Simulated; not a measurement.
# Bi2As2O10, a composed functional: a self-consistent calculation at fixed positions

Program: an electronic-structure code (development build), plane waves with its own PAW datasets. The cell is a known structure type with other elements put in, at an estimated volume. It was generated, and needn't be a real material.

## Input

Lengths are in Å, energies in eV and positions fractional. Keys for the starting density, mixing and convergence are left out.

```yaml
crystal:
  lattice:
    - [3.535409, 4.181997, 0.0]
    - [3.535409, -4.181997, 0.0]
    - [3.204525, 0.0, -6.599444]
  atoms:
    - { symbol: Bi, position: [0.0, 0.0, 0.0] }
    - { symbol: Bi, position: [0.0, 0.0, 0.5] }
    - { symbol: As, position: [0.3348, 0.6652, 0.75] }
    - { symbol: As, position: [0.6652, 0.3348, 0.25] }
    - { symbol: O, position: [0.8635, 0.3133, 0.3746] }
    - { symbol: O, position: [0.6867, 0.1365, 0.1254] }
    - { symbol: O, position: [0.1365, 0.6867, 0.6254] }
    - { symbol: O, position: [0.3133, 0.8635, 0.8746] }
    - { symbol: O, position: [0.6288, 0.7408, 0.5988] }
    - { symbol: O, position: [0.2592, 0.3712, 0.9012] }
    - { symbol: O, position: [0.3712, 0.2592, 0.4012] }
    - { symbol: O, position: [0.7408, 0.6288, 0.0988] }
    - { symbol: O, position: [0.9105, 0.0895, 0.75] }
    - { symbol: O, position: [0.0895, 0.9105, 0.25] }
kpoints:
  mp_grid: { grid: [4, 4, 3], shift: [0.5, 0.5, 0.5] }
magnetization:
  spin_polarized: false
scf:
  occupations: { method: fermi_dirac }
  lower_state_search: "off"
hamiltonian:
  pseudopotentials: { kind: paw }
  xc: { exchange: { b88: 0.69, pbe: 0.31 }, correlation: lda }
basis:
  ecutwfc: 420
```

## Result

- Free energy: -40596.6730 eV per cell, -2899.7624 eV per atom (its zero depends on the PAW datasets)
- Energy extrapolated to zero smearing: -40596.6730 eV per cell
- Valence electrons: 120
- k-points at the start of the run: 16
- Spin: not polarised

Electrons near each atom are the smooth valence density's integral over a sphere (radii in Å: Bi 1.40, As 1.40, O 0.95). The spheres may overlap, only waves up to 11 Å⁻¹ are summed, and the values aren't ionic charges.

| Atom | Electrons |
|---|---|
| Bi 1 | 13.30 |
| Bi 2 | 13.30 |
| As 3 | 18.35 |
| As 4 | 18.35 |
| O 5 | 5.96 |
| O 6 | 5.96 |
| O 7 | 5.96 |
| O 8 | 5.96 |
| O 9 | 5.99 |
| O 10 | 5.99 |
| O 11 | 5.99 |
| O 12 | 5.99 |
| O 13 | 5.76 |
| O 14 | 5.76 |

Long-wave Fourier components of the smooth valence density, as its integral over the cell times exp(-iG·r), in electrons:

| h k l | d, Å | Re | Im |
|---|---|---|---|
| 0 1 0 | 5.063 | 13.9 | 0.00 |
| 1 0 0 | 5.063 | 13.9 | 0.00 |
| 0 1 1 | 4.929 | -27.4 | 0.00 |
| 1 0 1 | 4.929 | 27.4 | 0.00 |
| 1 -1 0 | 4.182 | 9.47 | 0.00 |
| 1 -1 1 | 3.533 | -30.6 | 0.00 |
| 1 -1 -1 | 3.533 | 30.6 | 0.00 |
| 0 1 -1 | 3.476 | 28.4 | 0.00 |
| 1 0 -1 | 3.476 | -28.4 | 0.00 |
| 0 1 2 | 3.348 | 34.4 | 0.00 |
| 1 0 2 | 3.348 | 34.4 | 0.00 |
| 0 0 2 | 3.300 | -7.26 | 0.00 |
| 1 1 0 | 3.180 | 41.4 | 0.00 |
| 1 1 2 | 3.050 | -13.6 | 0.00 |

This state isn't known to be the ground state.
